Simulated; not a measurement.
# C2H5F, PBE: a self-consistent calculation at fixed positions

Program: an electronic-structure code (development build), plane waves with its own PAW datasets. The system is an isolated atom, molecule or cluster in a periodic box.

## Input

Lengths are in Å, energies in eV and positions fractional. Keys for the starting density, mixing and convergence are left out.

```yaml
crystal:
  lattice:
    - [12.601228, 0.0, 0.0]
    - [0.0, 12.33759, 0.0]
    - [0.0, 0.0, 11.501733]
  atoms:
    - { symbol: C, position: [0.465901855, 0.442916109, 0.502069864] }
    - { symbol: C, position: [0.524884147, 0.549868119, 0.492900672] }
    - { symbol: H, position: [0.470583191, 0.401277569, 0.420952692] }
    - { symbol: H, position: [0.501591026, 0.392433652, 0.567193853] }
    - { symbol: H, position: [0.384223315, 0.457686423, 0.524163592] }
    - { symbol: H, position: [0.479589004, 0.607566348, 0.447212719] }
    - { symbol: F, position: [0.615776685, 0.535541077, 0.439326423] }
    - { symbol: H, position: [0.537671178, 0.580624838, 0.579047308] }
kpoints:
  mp_grid: { grid: [1, 1, 1], shift: [0.0, 0.0, 0.0] }
magnetization:
  spin_polarized: false
scf:
  occupations: { method: fermi_dirac }
  lower_state_search: "off"
hamiltonian:
  pseudopotentials: { kind: paw }
  xc: pbe
basis:
  ecutwfc: 420
```

## Result

- Free energy: -1390.0862 eV per cell, -173.7608 eV per atom (its zero depends on the PAW datasets)
- Energy extrapolated to zero smearing: -1390.0862 eV per cell
- Valence electrons: 20
- k-points at the start of the run: 1
- Spin: not polarised

Electrons near each atom are the smooth valence density's integral over a sphere (radii in Å: C 1.06, H 0.66, F 0.96). The spheres may overlap, only waves up to 11 Å⁻¹ are summed, and the values aren't ionic charges.

| Atom | Electrons |
|---|---|
| C 1 | 4.72 |
| C 2 | 5.20 |
| H 3 | 0.90 |
| H 4 | 0.90 |
| H 5 | 0.89 |
| H 6 | 0.95 |
| F 7 | 6.90 |
| H 8 | 0.92 |

Long-wave Fourier components of the smooth valence density, as its integral over the cell times exp(-iG·r), in electrons:

| h k l | d, Å | Re | Im |
|---|---|---|---|
| 1 0 0 | 12.601 | -17.3 | 3.75 |
| 0 1 0 | 12.338 | -18.1 | 1.00 |
| 0 0 1 | 11.502 | -18.5 | -2.51 |
| 1 1 0 | 8.816 | 13.8 | -4.32 |
| 1 -1 0 | 8.816 | 17.4 | -2.98 |
| 1 0 1 | 8.495 | 17.7 | -1.51 |
| 1 0 -1 | 8.495 | 14.4 | -5.20 |
| 0 1 1 | 8.413 | 17.5 | 1.49 |
| 0 1 -1 | 8.413 | 16.2 | -3.30 |
| 1 1 1 | 6.997 | -14.9 | 2.45 |
| 1 1 -1 | 6.997 | -10.8 | 5.31 |
| 1 -1 1 | 6.997 | -17.3 | 0.57 |
| 1 -1 -1 | 6.997 | -15.0 | 4.75 |
| 2 0 0 | 6.301 | 10.7 | -5.19 |

This state isn't known to be the ground state.
